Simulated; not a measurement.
# Ta2F6Ag2, a composed functional: a self-consistent calculation at fixed positions

Program: an electronic-structure code (development build), plane waves with its own PAW datasets. The cell is a known structure type with other elements put in, at an estimated volume. It was generated, and needn't be a real material.

## Input

Lengths are in Å, energies in eV and positions fractional. Keys for the starting density, mixing and convergence are left out.

```yaml
crystal:
  lattice:
    - [5.701701, 0.0, 0.0]
    - [-2.85085, 4.937823, 0.0]
    - [0.0, -3.291879, 4.715545]
  atoms:
    - { symbol: Ta, position: [0.0, 0.0, 0.0] }
    - { symbol: Ta, position: [0.5, 0.0, 0.5] }
    - { symbol: F, position: [0.8108, 0.5117, 0.753] }
    - { symbol: F, position: [0.2413, 0.0521, 0.753] }
    - { symbol: F, position: [0.7009, 0.9422, 0.753] }
    - { symbol: F, position: [0.7413, 0.9422, 0.253] }
    - { symbol: F, position: [0.2009, 0.5117, 0.253] }
    - { symbol: F, position: [0.3108, 0.0521, 0.253] }
    - { symbol: Ag, position: [0.2492, 0.4984, 0.7476] }
    - { symbol: Ag, position: [0.7492, 0.4984, 0.2476] }
kpoints:
  mp_grid: { grid: [4, 5, 4], shift: [0.5, 0.0, 0.0] }
magnetization:
  spin_polarized: false
scf:
  occupations: { method: cold, width: 0.0181 }
  lower_state_search: "off"
hamiltonian:
  pseudopotentials: { kind: paw }
  xc:
    exchange: { pbe: { weight: 1.0, kappa: 1.072, mu: 0.2058 } }
    correlation: { pbe: { weight: 1.0, beta: 0.0464 } }
basis:
  ecutwfc: 420
```

## Result

- Free energy: -39901.9135 eV per cell, -3990.1913 eV per atom (its zero depends on the PAW datasets)
- Energy extrapolated to zero smearing: -39901.9135 eV per cell
- Valence electrons: 106
- k-points at the start of the run: 40
- Spin: not polarised

Electrons near each atom are the smooth valence density's integral over a sphere (radii in Å: Ta 1.40, F 0.96, Ag 1.40). The spheres may overlap, only waves up to 11 Å⁻¹ are summed, and the values aren't ionic charges.

| Atom | Electrons |
|---|---|
| Ta 1 | 11.52 |
| Ta 2 | 11.52 |
| F 3 | 6.77 |
| F 4 | 6.77 |
| F 5 | 6.77 |
| F 6 | 6.77 |
| F 7 | 6.77 |
| F 8 | 6.77 |
| Ag 9 | 17.96 |
| Ag 10 | 17.96 |

Long-wave Fourier components of the smooth valence density, as its integral over the cell times exp(-iG·r), in electrons:

| h k l | d, Å | Re | Im |
|---|---|---|---|
| 0 1 0 | 4.049 | -2.33 | 0.98 |
| 1 0 -1 | 4.049 | -2.32 | -0.98 |
| 1 -1 1 | 4.049 | -2.34 | 0.98 |
| 0 1 -2 | 2.875 | 27.7 | -2.02 |
| 1 0 1 | 2.875 | 27.7 | 2.02 |
| 1 -1 -1 | 2.875 | 27.7 | -2.02 |
| 1 1 -1 | 2.851 | 25.1 | 0.00 |
| 1 -2 1 | 2.851 | 25.1 | 0.00 |
| 2 -1 0 | 2.851 | 25.1 | 0.00 |
| 1 -2 2 | 2.440 | -12.4 | 0.25 |
| 1 1 0 | 2.440 | -12.4 | 0.25 |
| 1 1 -2 | 2.440 | 12.4 | 0.25 |
| 1 -2 0 | 2.440 | 12.4 | 0.25 |
| 2 -1 1 | 2.440 | 12.4 | -0.25 |

This state isn't known to be the ground state.
